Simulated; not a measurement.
# Cl6K2Mn, a composed functional: a self-consistent calculation at fixed positions

Program: an electronic-structure code (development build), plane waves with its own PAW datasets. The cell is strained, with displaced atoms. It was generated, and needn't be a real material.

## Input

Lengths are in Å, energies in eV and positions fractional. Keys for the starting density, mixing and convergence are left out.

```yaml
crystal:
  lattice:
    - [-0.098281, 4.977228, 4.9612]
    - [4.969464, -0.063993, 4.926912]
    - [4.969094, 4.94257, -0.063623]
  atoms:
    - { symbol: Cl, position: [0.82895, 0.228882, 0.20572] }
    - { symbol: Cl, position: [0.22221, 0.776282, 0.227375] }
    - { symbol: Cl, position: [0.266681, 0.76764, 0.702086] }
    - { symbol: Cl, position: [0.76388, 0.224319, 0.792053] }
    - { symbol: Cl, position: [0.275356, 0.218624, 0.739923] }
    - { symbol: Cl, position: [0.769612, 0.758085, 0.223761] }
    - { symbol: K, position: [0.237241, 0.269883, 0.252792] }
    - { symbol: K, position: [0.759331, 0.777735, 0.754374] }
    - { symbol: Mn, position: [0.983434, 0.009658, 0.011049] }
kpoints:
  mp_grid: { grid: [3, 3, 3], shift: [0.0, 0.5, 0.0] }
magnetization:
  spin_polarized: false
scf:
  occupations: { method: gaussian, width: 0.029 }
  lower_state_search: "off"
hamiltonian:
  pseudopotentials: { kind: paw }
  xc:
    exchange: { pbe: { weight: 1.0, kappa: 0.808, mu: 0.2617 } }
    correlation: lyp
basis:
  ecutwfc: 420
```

## Result

- Free energy: -13560.4036 eV per cell, -1506.7115 eV per atom (its zero depends on the PAW datasets)
- Energy extrapolated to zero smearing: -13560.3961 eV per cell
- Valence electrons: 75
- k-points at the start of the run: 14
- Spin: not polarised

Electrons near each atom are the smooth valence density's integral over a sphere (radii in Å: Cl 1.28, K 1.40, Mn 1.40). The spheres may overlap, only waves up to 11 Å⁻¹ are summed, and the values aren't ionic charges.

| Atom | Electrons |
|---|---|
| Cl 1 | 6.26 |
| Cl 2 | 6.19 |
| Cl 3 | 6.11 |
| Cl 4 | 6.22 |
| Cl 5 | 6.14 |
| Cl 6 | 6.17 |
| K 7 | 7.78 |
| K 8 | 7.78 |
| Mn 9 | 14.71 |

Long-wave Fourier components of the smooth valence density, as the integral over the cell of the density times exp(-iG·r), in electrons:

| h k l | d, Å | Re | Im |
|---|---|---|---|
| 1 0 0 | 5.832 | 17.6 | 0.58 |
| 0 1 0 | 5.779 | 18.3 | -0.63 |
| 0 0 1 | 5.779 | 16.0 | -0.87 |
| 1 1 1 | 5.681 | 13.3 | -0.07 |
| 0 1 1 | 5.017 | 10.3 | -1.18 |
| 1 0 1 | 4.991 | 10.3 | 0.39 |
| 1 1 0 | 4.975 | 9.57 | 0.56 |
| 1 -1 0 | 3.574 | 14.7 | 4.04 |
| 1 0 -1 | 3.568 | 15.6 | 10.2 |
| 0 1 -1 | 3.534 | 14.2 | -3.80 |
| 2 1 1 | 3.513 | 13.4 | -2.57 |
| 1 1 2 | 3.504 | 14.5 | -3.64 |
| 1 2 1 | 3.498 | 13.5 | -5.72 |
| 1 -1 -1 | 3.053 | 7.94 | 3.97 |

This state isn't known to be the ground state. Spin polarisation was switched off, and a magnetic state may lie much lower.
